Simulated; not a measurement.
# La2As2Re2, r2SCAN: a self-consistent calculation at fixed positions

Program: an electronic-structure code (development build), plane waves with its own PAW datasets. The cell is a known structure type with other elements put in, at an estimated volume. It was generated, and needn't be a real material.

## Input

Lengths are in Å, energies in eV and positions fractional. Keys for the starting density, mixing and convergence are left out.

```yaml
crystal:
  lattice:
    - [4.823229, 0.0, 0.0]
    - [0.0, 4.823229, 0.0]
    - [0.0, 0.0, 6.991023]
  atoms:
    - { symbol: La, position: [0.0, 0.0, 0.0] }
    - { symbol: La, position: [0.5, 0.5, 0.0] }
    - { symbol: As, position: [0.0, 0.5, 0.758] }
    - { symbol: As, position: [0.5, 0.0, 0.242] }
    - { symbol: Re, position: [0.0, 0.0, 0.5] }
    - { symbol: Re, position: [0.5, 0.5, 0.5] }
kpoints:
  mp_grid: { grid: [4, 4, 3], shift: [0.5, 0.5, 0.0] }
magnetization:
  spin_polarized: false
scf:
  occupations: { method: fermi_dirac }
  lower_state_search: "off"
hamiltonian:
  pseudopotentials: { kind: paw }
  xc: r2scan
basis:
  ecutwfc: 500
```

## Result

- Free energy: -44014.0865 eV per cell, -7335.6811 eV per atom (its zero depends on the PAW datasets)
- Energy extrapolated to zero smearing: -44013.9165 eV per cell
- Valence electrons: 82
- k-points at the start of the run: 6
- Spin: not polarised

Electrons near each atom are the smooth valence density's integral over a sphere (radii in Å: La 1.40, As 1.40, Re 1.40). The spheres may overlap, only waves up to 11 Å⁻¹ are summed, and the values aren't ionic charges.

| Atom | Electrons |
|---|---|
| La 1 | 8.37 |
| La 2 | 8.37 |
| As 3 | 14.13 |
| As 4 | 14.13 |
| Re 5 | 13.02 |
| Re 6 | 13.02 |

Long-wave Fourier components of the smooth valence density, as its integral over the cell times exp(-iG·r), in electrons:

| h k l | d, Å | Re | Im |
|---|---|---|---|
| 0 0 1 | 6.991 | -7.55 | 0.00 |
| 0 1 1 | 3.970 | 0.00 | -23.5 |
| 0 1 -1 | 3.970 | 0.00 | 23.5 |
| 1 0 1 | 3.970 | 0.00 | 23.5 |
| 1 0 -1 | 3.970 | 0.00 | -23.5 |
| 0 0 2 | 3.495 | 6.94 | 0.00 |
| 1 1 0 | 3.410 | 6.48 | 0.00 |
| 1 -1 0 | 3.410 | 6.48 | 0.00 |
| 1 1 1 | 3.065 | -9.44 | 0.00 |
| 1 1 -1 | 3.065 | -9.44 | 0.00 |
| 1 -1 1 | 3.065 | -9.44 | 0.00 |
| 1 -1 -1 | 3.065 | -9.44 | 0.00 |
| 0 1 2 | 2.830 | 0.00 | -2.31 |
| 0 1 -2 | 2.830 | 0.00 | 2.31 |

This state isn't known to be the ground state.
